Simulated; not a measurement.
# La2GeMgO6, r2SCAN: a self-consistent calculation at fixed positions

Program: an electronic-structure code (development build), plane waves with its own PAW datasets. The cell is a slab in vacuum. It was generated, and needn't be a real material.

## Input

Lengths are in Å, energies in eV and positions fractional. Keys for the starting density, mixing and convergence are left out.

```yaml
crystal:
  lattice:
    - [5.341103, 0.0, 0.0]
    - [2.616221, 4.584105, 0.0]
    - [0.0, 0.0, 16.850547]
  atoms:
    - { symbol: La, position: [0.03227, 0.038265, 0.230297] }
    - { symbol: Ge, position: [0.708967, 0.695715, 0.171447] }
    - { symbol: Mg, position: [0.029274, 0.044764, 0.032156] }
    - { symbol: O, position: [0.525935, 0.052769, 0.216179] }
    - { symbol: O, position: [0.99801, 0.533552, 0.242248] }
    - { symbol: O, position: [0.913384, 0.798737, 0.096957] }
    - { symbol: O, position: [0.443375, 0.816284, 0.08645] }
    - { symbol: O, position: [0.51738, 0.589524, 0.233526] }
    - { symbol: O, position: [0.882362, 0.345063, 0.114642] }
    - { symbol: La, position: [0.365253, 0.379863, 0.098515] }
kpoints:
  mp_grid: { grid: [4, 4, 1], shift: [0.0, 0.5, 0.0] }
magnetization:
  spin_polarized: false
scf:
  occupations: { method: fermi_dirac }
  lower_state_search: "off"
hamiltonian:
  pseudopotentials: { kind: paw }
  xc: r2scan
basis:
  ecutwfc: 500
```

## Result

- Free energy: -22176.9988 eV per cell, -2217.6999 eV per atom (its zero depends on the PAW datasets)
- Energy extrapolated to zero smearing: -22176.9458 eV per cell
- Valence electrons: 82
- k-points at the start of the run: 8
- Spin: not polarised

Electrons near each atom are the smooth valence density's integral over a sphere (radii in Å: La 1.40, Ge 1.40, Mg 1.40, O 0.95). The spheres may overlap, only waves up to 11 Å⁻¹ are summed, and the values aren't ionic charges.

| Atom | Electrons |
|---|---|
| La 1 | 8.11 |
| Ge 2 | 15.43 |
| Mg 3 | 9.33 |
| O 4 | 5.73 |
| O 5 | 5.69 |
| O 6 | 5.78 |
| O 7 | 5.72 |
| O 8 | 5.74 |
| O 9 | 5.82 |
| La 10 | 8.19 |

Long-wave Fourier components of the smooth valence density, as its integral over the cell times exp(-iG·r), in electrons:

| h k l | d, Å | Re | Im |
|---|---|---|---|
| 0 0 1 | 16.851 | 42.6 | -59.0 |
| 0 0 2 | 8.425 | -16.3 | -46.6 |
| 0 0 3 | 5.617 | -21.0 | -4.46 |
| 1 0 0 | 4.639 | 5.28 | 9.32 |
| 1 1 0 | 4.591 | -3.19 | -11.5 |
| 0 1 0 | 4.584 | 1.48 | 10.5 |
| 1 0 1 | 4.472 | 14.4 | 2.98 |
| 1 0 -1 | 4.472 | -4.89 | 3.54 |
| 1 1 1 | 4.430 | -6.62 | 1.42 |
| 1 1 -1 | 4.430 | 9.99 | -13.1 |
| 0 1 1 | 4.423 | 13.8 | 7.39 |
| 0 1 -1 | 4.423 | -5.46 | 1.11 |
| 0 0 4 | 4.213 | 3.14 | 1.14 |
| 1 0 2 | 4.064 | 14.7 | -7.81 |

This state isn't known to be the ground state.
